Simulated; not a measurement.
# Pt6O8, PBE: a self-consistent calculation at fixed positions

Program: an electronic-structure code (development build), plane waves with its own PAW datasets. The cell is strained, with displaced atoms. It was generated, and needn't be a real material.

## Input

Lengths are in Å, energies in eV and positions fractional. Keys for the starting density, mixing and convergence are left out.

```yaml
crystal:
  lattice:
    - [5.772315, -0.001993, -0.009004]
    - [-0.001993, 5.773817, 0.000415]
    - [-0.009004, 0.000415, 5.779291]
  atoms:
    - { symbol: Pt, position: [0.246168, 0.001944, 0.49554] }
    - { symbol: Pt, position: [0.502718, 0.747982, 0.993666] }
    - { symbol: Pt, position: [0.753454, 0.991955, 0.488884] }
    - { symbol: Pt, position: [0.509887, 0.239066, 0.998506] }
    - { symbol: Pt, position: [0.010212, 0.49924, 0.747567] }
    - { symbol: Pt, position: [0.988374, 0.499226, 0.255007] }
    - { symbol: O, position: [0.251018, 0.252347, 0.239033] }
    - { symbol: O, position: [0.258934, 0.758597, 0.763973] }
    - { symbol: O, position: [0.757091, 0.754979, 0.247154] }
    - { symbol: O, position: [0.741062, 0.240107, 0.760902] }
    - { symbol: O, position: [0.757771, 0.74977, 0.757365] }
    - { symbol: O, position: [0.748652, 0.258102, 0.252821] }
    - { symbol: O, position: [0.248103, 0.241697, 0.745853] }
    - { symbol: O, position: [0.251365, 0.760206, 0.255937] }
kpoints:
  mp_grid: { grid: [3, 3, 3], shift: [0.0, 0.0, 0.0] }
magnetization:
  spin_polarized: false
scf:
  occupations: { method: fermi_dirac }
  lower_state_search: "off"
hamiltonian:
  pseudopotentials: { kind: paw }
  xc: pbe
basis:
  ecutwfc: 420
```

## Result

- Free energy: -79663.4031 eV per cell, -5690.2431 eV per atom (its zero depends on the PAW datasets)
- Energy extrapolated to zero smearing: -79663.2248 eV per cell
- Valence electrons: 156
- k-points at the start of the run: 14
- Spin: not polarised

Electrons near each atom are the smooth valence density's integral over a sphere (radii in Å: Pt 1.40, O 0.95). The spheres may overlap, only waves up to 11 Å⁻¹ are summed, and the values aren't ionic charges.

| Atom | Electrons |
|---|---|
| Pt 1 | 17.11 |
| Pt 2 | 17.13 |
| Pt 3 | 17.04 |
| Pt 4 | 17.17 |
| Pt 5 | 16.95 |
| Pt 6 | 17.08 |
| O 7 | 5.61 |
| O 8 | 5.65 |
| O 9 | 5.69 |
| O 10 | 5.64 |
| O 11 | 5.63 |
| O 12 | 5.68 |
| O 13 | 5.64 |
| O 14 | 5.62 |

Long-wave Fourier components of the smooth valence density, as the integral over the cell of the density times exp(-iG·r), in electrons:

| h k l | d, Å | Re | Im |
|---|---|---|---|
| 0 0 1 | 5.779 | 0.45 | -0.75 |
| 0 1 0 | 5.774 | 1.93 | 0.48 |
| 1 0 0 | 5.772 | 0.52 | 1.32 |
| 1 0 -1 | 4.090 | -30.1 | 2.18 |
| 0 1 1 | 4.085 | -25.4 | -0.98 |
| 0 1 -1 | 4.084 | -24.7 | 0.25 |
| 1 -1 0 | 4.084 | -26.4 | -0.93 |
| 1 1 0 | 4.081 | -26.9 | -0.37 |
| 1 0 1 | 4.078 | -25.4 | 0.16 |
| 1 -1 -1 | 3.339 | -0.22 | 0.22 |
| 1 1 -1 | 3.337 | 1.39 | 0.16 |
| 1 -1 1 | 3.331 | -3.49 | 0.09 |
| 1 1 1 | 3.330 | -0.22 | -0.01 |
| 0 0 2 | 2.890 | -12.8 | 4.65 |

This state isn't known to be the ground state.
